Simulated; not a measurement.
# Sn8F20O4, PBE: a self-consistent calculation at fixed positions

Program: an electronic-structure code (development build), plane waves with its own PAW datasets. The cell is a slab in vacuum. It was generated, and needn't be a real material.

## Input

Lengths are in Å, energies in eV and positions fractional. Keys for the starting density, mixing and convergence are left out.

```yaml
crystal:
  lattice:
    - [5.755375, 0.0, 0.0]
    - [-0.898837, 10.814474, 0.0]
    - [0.0, 0.0, 24.51068689]
  atoms:
    - { symbol: Sn, position: [0.477694, 0.437786, 0.44316718] }
    - { symbol: Sn, position: [0.111454, 0.076657, 0.59563652] }
    - { symbol: Sn, position: [0.160155, 0.215747, 0.39462371] }
    - { symbol: Sn, position: [0.809054, 0.859005, 0.55028983] }
    - { symbol: Sn, position: [0.669608, 0.160067, 0.49573529] }
    - { symbol: Sn, position: [0.272154, 0.779281, 0.65321249] }
    - { symbol: Sn, position: [0.329027, 0.826818, 0.41814712] }
    - { symbol: Sn, position: [0.951233, 0.489009, 0.56986184] }
    - { symbol: F, position: [0.695826, 0.431764, 0.37151313] }
    - { symbol: F, position: [0.353974, 0.063726, 0.53638782] }
    - { symbol: F, position: [0.906064, 0.249124, 0.46932436] }
    - { symbol: F, position: [0.584968, 0.879991, 0.618864] }
    - { symbol: F, position: [0.052467, 0.635492, 0.39090832] }
    - { symbol: F, position: [0.691564, 0.289486, 0.54833373] }
    - { symbol: F, position: [0.619316, 0.031603, 0.44346089] }
    - { symbol: F, position: [0.259518, 0.674298, 0.59679657] }
    - { symbol: F, position: [0.728848, 0.480502, 0.48049938] }
    - { symbol: F, position: [0.401084, 0.119568, 0.63831098] }
    - { symbol: F, position: [0.186672, 0.040438, 0.41819816] }
    - { symbol: F, position: [0.778668, 0.674574, 0.57166922] }
    - { symbol: F, position: [0.915547, 0.181516, 0.34678751] }
    - { symbol: F, position: [0.532475, 0.829137, 0.5030477] }
    - { symbol: F, position: [0.480275, 0.628586, 0.41006677] }
    - { symbol: F, position: [0.145019, 0.271455, 0.57232915] }
    - { symbol: F, position: [0.637842, 0.830834, 0.35059464] }
    - { symbol: F, position: [0.266977, 0.474191, 0.50343019] }
    - { symbol: F, position: [0.008066, 0.815199, 0.49073483] }
    - { symbol: F, position: [0.62494, 0.444106, 0.64717184] }
    - { symbol: O, position: [0.453883, 0.259887, 0.44613757] }
    - { symbol: O, position: [0.104879, 0.898574, 0.59887917] }
    - { symbol: O, position: [0.199391, 0.408748, 0.39204765] }
    - { symbol: O, position: [0.820274, 0.049888, 0.54182773] }
kpoints:
  mp_grid: { grid: [3, 2, 1], shift: [0.0, 0.0, 0.0] }
magnetization:
  spin_polarized: false
scf:
  occupations: { method: fermi_dirac, width: 0.0483 }
  lower_state_search: "off"
hamiltonian:
  pseudopotentials: { kind: paw }
  xc: pbe
efield:
  axis: 3
  dipole_correction: true
basis:
  ecutwfc: 420
```

## Result

- Free energy: -66620.9084 eV per cell, -2081.9034 eV per atom (its zero depends on the PAW datasets)
- Energy extrapolated to zero smearing: -66620.8251 eV per cell
- Valence electrons: 276
- k-points at the start of the run: 4
- Spin: not polarised

Electrons near each atom are the smooth valence density's integral over a sphere (radii in Å: Sn 1.40, F 0.96, O 0.95). The spheres may overlap, only waves up to 11 Å⁻¹ are summed, and the values aren't ionic charges.

| Atom | Electrons |
|---|---|
| Sn 1 | 13.25 |
| Sn 2 | 12.52 |
| Sn 3 | 12.52 |
| Sn 4 | 12.64 |
| Sn 5 | 13.61 |
| Sn 6 | 12.60 |
| Sn 7 | 11.68 |
| Sn 8 | 11.76 |
| F 9 | 6.56 |
| F 10 | 6.73 |
| F 11 | 6.88 |
| F 12 | 6.70 |
| F 13 | 6.43 |
| F 14 | 6.75 |
| F 15 | 6.74 |
| F 16 | 6.80 |
| F 17 | 6.85 |
| F 18 | 6.65 |
| F 19 | 6.68 |
| F 20 | 6.70 |
| F 21 | 6.70 |
| F 22 | 6.71 |
| F 23 | 6.61 |
| F 24 | 6.61 |
| F 25 | 6.49 |
| F 26 | 6.72 |
| F 27 | 6.71 |
| F 28 | 6.52 |
| O 29 | 5.78 |
| O 30 | 5.75 |
| O 31 | 5.51 |
| O 32 | 5.78 |

Long-wave Fourier components of the smooth valence density, as its integral over the cell times exp(-iG·r), in electrons:

| h k l | d, Å | Re | Im |
|---|---|---|---|
| 0 0 1 | 24.511 | -233 | 4.66 |
| 0 0 2 | 12.255 | 128 | -5.07 |
| 0 1 0 | 10.815 | 15.0 | -7.36 |
| 0 1 1 | 9.894 | -28.8 | 21.4 |
| 0 1 -1 | 9.894 | 3.76 | -1.64 |
| 0 0 3 | 8.170 | -19.7 | 1.72 |
| 0 1 2 | 8.109 | 28.9 | -33.9 |
| 0 1 -2 | 8.109 | -15.2 | 4.21 |
| 0 1 3 | 6.519 | -17.6 | 36.7 |
| 0 1 -3 | 6.519 | 13.6 | -2.53 |
| 0 0 4 | 6.128 | -43.8 | 0.86 |
| 1 0 0 | 5.736 | -7.89 | -6.38 |
| 1 0 1 | 5.585 | 10.0 | 4.58 |
| 1 0 -1 | 5.585 | 2.26 | -2.70 |

This state isn't known to be the ground state.
